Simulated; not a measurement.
# H4Ti2Fe2, PBE: a self-consistent calculation at fixed positions

Program: an electronic-structure code (development build), plane waves with its own PAW datasets. The cell is strained, with displaced atoms. It was generated, and needn't be a real material.

## Input

Lengths are in Å, energies in eV and positions fractional. Keys for the starting density, mixing and convergence are left out.

```yaml
crystal:
  lattice:
    - [4.792392, -0.013491, -0.008643]
    - [-0.600181, 4.743442, 0.004317]
    - [-0.005205, 0.001982, 2.890475]
  atoms:
    - { symbol: H, position: [0.988086, 0.978552, 0.01553] }
    - { symbol: Ti, position: [0.274301, 0.215556, 0.490571] }
    - { symbol: Ti, position: [0.71786, 0.758354, 0.469675] }
    - { symbol: H, position: [0.498059, 0.997788, 0.990082] }
    - { symbol: H, position: [0.995291, 0.499652, 0.519324] }
    - { symbol: H, position: [0.500093, 0.49885, 0.014851] }
    - { symbol: Fe, position: [0.187846, 0.730549, 0.971499] }
    - { symbol: Fe, position: [0.795878, 0.253274, 0.99981] }
kpoints:
  mp_grid: { grid: [4, 4, 6], shift: [0.5, 0.0, 0.5] }
magnetization:
  spin_polarized: false
scf:
  occupations: { method: fermi_dirac }
  lower_state_search: "off"
hamiltonian:
  pseudopotentials: { kind: paw }
  xc: pbe
basis:
  ecutwfc: 420
```

## Result

- Free energy: -14025.5113 eV per cell, -1753.1889 eV per atom (its zero depends on the PAW datasets)
- Energy extrapolated to zero smearing: -14025.4101 eV per cell
- Valence electrons: 60
- k-points at the start of the run: 48
- Spin: not polarised

Electrons near each atom are the smooth valence density's integral over a sphere (radii in Å: H 0.66, Ti 1.40, Fe 1.40). The spheres may overlap, only waves up to 11 Å⁻¹ are summed, and the values aren't ionic charges.

| Atom | Electrons |
|---|---|
| H 1 | 0.75 |
| Ti 2 | 10.98 |
| Ti 3 | 11.04 |
| H 4 | 0.70 |
| H 5 | 0.67 |
| H 6 | 0.67 |
| Fe 7 | 16.03 |
| Fe 8 | 15.98 |

Long-wave Fourier components of the smooth valence density, as its integral over the cell times exp(-iG·r), in electrons:

| h k l | d, Å | Re | Im |
|---|---|---|---|
| 1 0 0 | 4.753 | 5.87 | 0.47 |
| 0 1 0 | 4.742 | 0.60 | 0.23 |
| 1 -1 0 | 3.595 | -8.51 | -1.00 |
| 1 1 0 | 3.160 | 6.49 | 0.71 |
| 0 0 1 | 2.890 | 9.52 | 0.23 |
| 1 0 -1 | 2.473 | 5.26 | -0.36 |
| 0 1 1 | 2.470 | -2.94 | -0.58 |
| 0 1 -1 | 2.467 | -1.01 | 0.20 |
| 1 0 1 | 2.466 | 10.1 | 1.67 |
| 2 0 0 | 2.376 | -24.1 | -1.99 |
| 0 2 0 | 2.371 | -28.3 | -3.65 |
| 1 -1 -1 | 2.257 | -27.9 | 3.78 |
| 1 -1 1 | 2.249 | -26.6 | -2.50 |
| 2 -1 0 | 2.243 | -15.7 | -0.40 |

This state isn't known to be the ground state.
